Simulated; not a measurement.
# Au8Bi8, PBE: a self-consistent calculation at fixed positions

Program: an electronic-structure code (development build), plane waves with its own PAW datasets. The cell is disordered. It was generated, and needn't be a real material.

## Input

Lengths are in Å, energies in eV and positions fractional. Keys for the starting density, mixing and convergence are left out.

```yaml
crystal:
  lattice:
    - [7.895512, 0.33248, -1.462342]
    - [0.416905, 7.353171, -1.104671]
    - [1.942801, 1.936016, 6.243396]
  atoms:
    - { symbol: Au, position: [0.601106, 0.764909, 0.584195] }
    - { symbol: Au, position: [0.883766, 0.082409, 0.1496] }
    - { symbol: Au, position: [0.088901, 0.593212, 0.030098] }
    - { symbol: Au, position: [0.397937, 0.408573, 0.252359] }
    - { symbol: Au, position: [0.562609, 0.427513, 0.851024] }
    - { symbol: Au, position: [0.924757, 0.354533, 0.801084] }
    - { symbol: Au, position: [0.031639, 0.958145, 0.780682] }
    - { symbol: Au, position: [0.037883, 0.332781, 0.387765] }
    - { symbol: Bi, position: [0.346565, 0.12038, 0.610808] }
    - { symbol: Bi, position: [0.399565, 0.776792, 0.97458] }
    - { symbol: Bi, position: [0.720758, 0.168796, 0.542574] }
    - { symbol: Bi, position: [0.741821, 0.521785, 0.192973] }
    - { symbol: Bi, position: [0.219205, 0.20477, 0.023347] }
    - { symbol: Bi, position: [0.955108, 0.729379, 0.407202] }
    - { symbol: Bi, position: [0.526149, 0.02283, 0.221335] }
    - { symbol: Bi, position: [0.240166, 0.523694, 0.630895] }
kpoints:
  mp_grid: { grid: [3, 3, 3], shift: [0.0, 0.5, 0.5] }
magnetization:
  spin_polarized: false
scf:
  occupations: { method: fermi_dirac }
  lower_state_search: "off"
hamiltonian:
  pseudopotentials: { kind: paw }
  xc: pbe
basis:
  ecutwfc: 420
```

## Result

- Free energy: -204363.6873 eV per cell, -12772.7305 eV per atom (its zero depends on the PAW datasets)
- Energy extrapolated to zero smearing: -204363.5720 eV per cell
- Valence electrons: 272
- k-points at the start of the run: 14
- Spin: not polarised

Electrons near each atom are the smooth valence density's integral over a sphere (radii in Å: Au 1.40, Bi 1.40). The spheres may overlap, only waves up to 11 Å⁻¹ are summed, and the values aren't ionic charges.

| Atom | Electrons |
|---|---|
| Au 1 | 17.78 |
| Au 2 | 17.82 |
| Au 3 | 17.85 |
| Au 4 | 17.89 |
| Au 5 | 17.80 |
| Au 6 | 17.80 |
| Au 7 | 17.72 |
| Au 8 | 17.88 |
| Bi 9 | 12.91 |
| Bi 10 | 12.83 |
| Bi 11 | 12.79 |
| Bi 12 | 12.78 |
| Bi 13 | 12.89 |
| Bi 14 | 12.82 |
| Bi 15 | 12.90 |
| Bi 16 | 12.85 |

Long-wave Fourier components of the smooth valence density, as its integral over the cell times exp(-iG·r), in electrons:

| h k l | d, Å | Re | Im |
|---|---|---|---|
| 1 0 0 | 7.930 | 15.0 | -3.46 |
| 0 1 0 | 7.310 | -23.2 | -28.3 |
| 0 0 1 | 6.692 | 8.11 | -0.28 |
| 1 1 0 | 5.680 | -1.80 | -0.79 |
| 1 0 1 | 5.409 | 14.0 | -13.7 |
| 0 1 1 | 5.344 | -15.9 | 2.84 |
| 1 -1 0 | 5.114 | 3.06 | 20.3 |
| 1 0 -1 | 4.863 | -0.41 | -14.4 |
| 1 1 1 | 4.809 | 48.9 | 12.8 |
| 0 1 -1 | 4.609 | -0.59 | -4.17 |
| 1 -1 -1 | 4.131 | -7.25 | -11.1 |
| 1 -1 1 | 3.999 | 5.11 | -9.73 |
| 1 1 -1 | 3.971 | 4.46 | -28.0 |
| 2 0 0 | 3.965 | 39.2 | 2.28 |

This state isn't known to be the ground state.
